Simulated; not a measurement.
# Sc12Sn4Si3B, RPBE: a self-consistent calculation at fixed positions

Program: an electronic-structure code (development build), plane waves with its own PAW datasets. The cell is a crystal's, with a point defect. It was generated, and needn't be a real material.

## Input

Lengths are in Å, energies in eV and positions fractional. Keys for the starting density, mixing and convergence are left out.

```yaml
crystal:
  lattice:
    - [4.662516, 4.659952, -4.650205]
    - [-4.612379, 4.630722, 4.671111]
    - [4.7017, 0.035522, 4.72491]
  atoms:
    - { symbol: Sc, position: [0.368225, 0.130892, 0.741446] }
    - { symbol: Sc, position: [0.876305, 0.626813, 0.76421] }
    - { symbol: Sc, position: [0.131189, 0.380881, 0.257902] }
    - { symbol: Sc, position: [0.622797, 0.870281, 0.25829] }
    - { symbol: Sc, position: [0.99598, 0.00571, 0.500106] }
    - { symbol: Sc, position: [0.504781, 0.502248, 0.487787] }
    - { symbol: Sc, position: [0.74769, 0.251957, 0.001419] }
    - { symbol: Sc, position: [0.235973, 0.740942, 0.998639] }
    - { symbol: Sc, position: [0.379268, 0.125303, 0.242191] }
    - { symbol: Sc, position: [0.875949, 0.622163, 0.248946] }
    - { symbol: Sc, position: [0.126716, 0.373767, 0.750152] }
    - { symbol: Sc, position: [0.629693, 0.871395, 0.744178] }
    - { symbol: Sn, position: [0.008263, 0.012427, 0.006436] }
    - { symbol: Sn, position: [0.492911, 0.498464, 0.001376] }
    - { symbol: Sn, position: [0.740622, 0.249993, 0.513407] }
    - { symbol: Sn, position: [0.24932, 0.75439, 0.495671] }
    - { symbol: Si, position: [0.246909, 0.254229, 0.510373] }
    - { symbol: B, position: [0.736731, 0.752947, 0.494533] }
    - { symbol: Si, position: [0.501183, 0.00838, 0.998376] }
    - { symbol: Si, position: [0.995274, 0.503974, 0.997197] }
kpoints:
  mp_grid: { grid: [3, 3, 3], shift: [0.5, 0.5, 0.0] }
magnetization:
  spin_polarized: false
scf:
  occupations: { method: fermi_dirac }
  lower_state_search: "off"
hamiltonian:
  pseudopotentials: { kind: paw }
  xc: rpbe
basis:
  ecutwfc: 420
```

## Result

- Free energy: -51891.3281 eV per cell, -2594.5664 eV per atom (its zero depends on the PAW datasets)
- Energy extrapolated to zero smearing: -51891.1941 eV per cell
- Valence electrons: 203
- k-points at the start of the run: 14
- Spin: not polarised

Electrons near each atom are the smooth valence density's integral over a sphere (radii in Å: Sc 1.40, Sn 1.40, Si 1.40, B 1.15). The spheres may overlap, only waves up to 11 Å⁻¹ are summed, and the values aren't ionic charges.

| Atom | Electrons |
|---|---|
| Sc 1 | 9.88 |
| Sc 2 | 9.74 |
| Sc 3 | 9.81 |
| Sc 4 | 9.72 |
| Sc 5 | 9.69 |
| Sc 6 | 9.74 |
| Sc 7 | 9.88 |
| Sc 8 | 9.85 |
| Sc 9 | 9.80 |
| Sc 10 | 9.70 |
| Sc 11 | 9.86 |
| Sc 12 | 9.68 |
| Sn 13 | 12.26 |
| Sn 14 | 12.27 |
| Sn 15 | 12.26 |
| Sn 16 | 12.26 |
| Si 17 | 4.45 |
| B 18 | 2.96 |
| Si 19 | 4.24 |
| Si 20 | 4.50 |

Long-wave Fourier components of the smooth valence density, as its integral over the cell times exp(-iG·r), in electrons:

| h k l | d, Å | Re | Im |
|---|---|---|---|
| 1 0 0 | 7.604 | -0.15 | -1.66 |
| 0 1 0 | 7.572 | -1.33 | -1.86 |
| 0 0 1 | 6.665 | 0.20 | -0.45 |
| 1 -1 0 | 6.575 | 0.60 | -0.37 |
| 0 1 1 | 5.032 | -0.06 | 0.31 |
| 1 0 1 | 5.027 | 1.45 | 0.51 |
| 1 0 -1 | 4.997 | 3.07 | -1.85 |
| 0 1 -1 | 4.974 | -3.53 | -0.83 |
| 1 -1 -1 | 4.692 | -0.43 | -1.60 |
| 1 -1 1 | 4.669 | -0.41 | -2.02 |
| 1 1 0 | 4.645 | -0.49 | 0.98 |
| 2 -1 0 | 3.971 | -0.66 | -0.68 |
| 1 -2 0 | 3.957 | 1.85 | 1.49 |
| 1 1 1 | 3.830 | 0.37 | 0.08 |

This state isn't known to be the ground state.
